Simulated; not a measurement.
# SiLiGa, a composed functional: a self-consistent calculation at fixed positions

Program: an electronic-structure code (development build), plane waves with its own PAW datasets. The cell is strained, with displaced atoms. It was generated, and needn't be a real material.

## Input

Lengths are in Å, energies in eV and positions fractional. Keys for the starting density, mixing and convergence are left out.

```yaml
crystal:
  lattice:
    - [-0.042594, 3.136597, 3.137066]
    - [3.02509, 0.023405, 3.071067]
    - [2.969579, 3.015086, 0.078916]
  atoms:
    - { symbol: Si, position: [0.518078, 0.495358, 0.514633] }
    - { symbol: Li, position: [0.994349, 0.963796, 0.009499] }
    - { symbol: Ga, position: [0.269526, 0.294389, 0.220407] }
kpoints:
  mp_grid: { grid: [5, 5, 5], shift: [0.0, 0.5, 0.5] }
magnetization:
  spin_polarized: false
scf:
  occupations: { method: fermi_dirac }
  lower_state_search: "off"
hamiltonian:
  pseudopotentials: { kind: paw }
  xc:
    exchange: { pbe: { weight: 1.0, kappa: 1.152, mu: 0.1814 } }
    correlation: pbe
basis:
  ecutwfc: 420
```

## Result

- Free energy: -4603.0764 eV per cell, -1534.3588 eV per atom (its zero depends on the PAW datasets)
- Energy extrapolated to zero smearing: -4603.0726 eV per cell
- Valence electrons: 20
- k-points at the start of the run: 63
- Spin: not polarised

Electrons near each atom are the smooth valence density's integral over a sphere (radii in Å: Si 1.40, Li 1.40, Ga 1.40). The spheres may overlap, only waves up to 11 Å⁻¹ are summed, and the values aren't ionic charges.

| Atom | Electrons |
|---|---|
| Si 1 | 3.12 |
| Li 2 | 2.74 |
| Ga 3 | 12.11 |

Long-wave Fourier components of the smooth valence density, as the integral over the cell of the density times exp(-iG·r), in electrons:

| h k l | d, Å | Re | Im |
|---|---|---|---|
| 1 0 0 | 3.608 | -0.85 | -9.62 |
| 1 1 1 | 3.541 | 2.51 | 10.3 |
| 0 1 0 | 3.507 | -2.32 | -8.99 |
| 0 0 1 | 3.422 | 2.27 | -9.52 |
| 1 1 0 | 3.062 | -5.58 | 4.00 |
| 1 0 1 | 3.060 | -6.24 | -0.84 |
| 0 1 1 | 3.017 | -6.22 | 1.10 |
| 2 1 1 | 2.218 | 8.73 | -2.15 |
| 1 -1 0 | 2.184 | 8.95 | 0.84 |
| 1 2 1 | 2.155 | 7.96 | -2.85 |
| 1 0 -1 | 2.143 | 8.54 | -2.06 |
| 0 1 -1 | 2.115 | 7.93 | -2.79 |
| 1 1 2 | 2.115 | 8.77 | 0.00 |
| 2 0 1 | 1.884 | 1.89 | 6.52 |

This state isn't known to be the ground state.
